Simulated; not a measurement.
# Cl2N2Hf2, r2SCAN: a self-consistent calculation at fixed positions

Program: an electronic-structure code (development build), plane waves with its own PAW datasets. The cell is a known structure type with other elements put in, then strained and with its atoms displaced. It was generated, and needn't be a real material.

## Input

Lengths are in Å, energies in eV and positions fractional. Keys for the starting density, mixing and convergence are left out.

```yaml
crystal:
  lattice:
    - [3.864353, -0.02205, -0.008428]
    - [-0.019074, 3.290806, 0.015335]
    - [-0.017696, 0.037226, 8.244238]
  atoms:
    - { symbol: Cl, position: [0.26955, 0.2215, 0.329449] }
    - { symbol: Cl, position: [0.742098, 0.756471, 0.660629] }
    - { symbol: "N", position: [0.229557, 0.282196, 0.96438] }
    - { symbol: "N", position: [0.755514, 0.741651, 0.028959] }
    - { symbol: Hf, position: [0.247113, 0.735445, 0.099128] }
    - { symbol: Hf, position: [0.722323, 0.263132, 0.885783] }
kpoints:
  mp_grid: { grid: [5, 6, 3], shift: [0.0, 0.0, 0.5] }
magnetization:
  spin_polarized: false
scf:
  occupations: { method: methfessel_paxton, width: 0.1874 }
  lower_state_search: "off"
hamiltonian:
  pseudopotentials: { kind: paw }
  xc: r2scan
basis:
  ecutwfc: 500
```

## Result

- Free energy: -34413.8409 eV per cell, -5735.6402 eV per atom (its zero depends on the PAW datasets)
- Energy extrapolated to zero smearing: -34413.8409 eV per cell
- Valence electrons: 76
- k-points at the start of the run: 46
- Spin: not polarised

Electrons near each atom are the smooth valence density's integral over a sphere (radii in Å: Cl 1.28, N 1.02, Hf 1.40). The spheres may overlap, only waves up to 11 Å⁻¹ are summed, and the values aren't ionic charges.

| Atom | Electrons |
|---|---|
| Cl 1 | 6.32 |
| Cl 2 | 6.34 |
| N 3 | 5.43 |
| N 4 | 5.37 |
| Hf 5 | 24.96 |
| Hf 6 | 24.77 |

Long-wave Fourier components of the smooth valence density, as its integral over the cell times exp(-iG·r), in electrons:

| h k l | d, Å | Re | Im |
|---|---|---|---|
| 0 0 1 | 8.244 | 41.0 | 1.77 |
| 0 0 2 | 4.122 | 12.5 | 0.94 |
| 1 0 0 | 3.864 | -3.22 | -0.25 |
| 1 0 -1 | 3.505 | 27.9 | 0.47 |
| 1 0 1 | 3.493 | -30.3 | -3.49 |
| 0 1 0 | 3.291 | -3.29 | 0.13 |
| 0 1 1 | 3.066 | 13.2 | 0.30 |
| 0 1 -1 | 3.046 | -20.6 | 1.52 |
| 1 0 -2 | 2.825 | 24.5 | 0.51 |
| 1 0 2 | 2.813 | -23.5 | -5.84 |
| 0 0 3 | 2.748 | -2.17 | -1.06 |
| 0 1 2 | 2.583 | 35.6 | 3.45 |
| 0 1 -2 | 2.560 | -38.8 | 3.12 |
| 1 -1 0 | 2.520 | -19.1 | -2.57 |

This state isn't known to be the ground state.
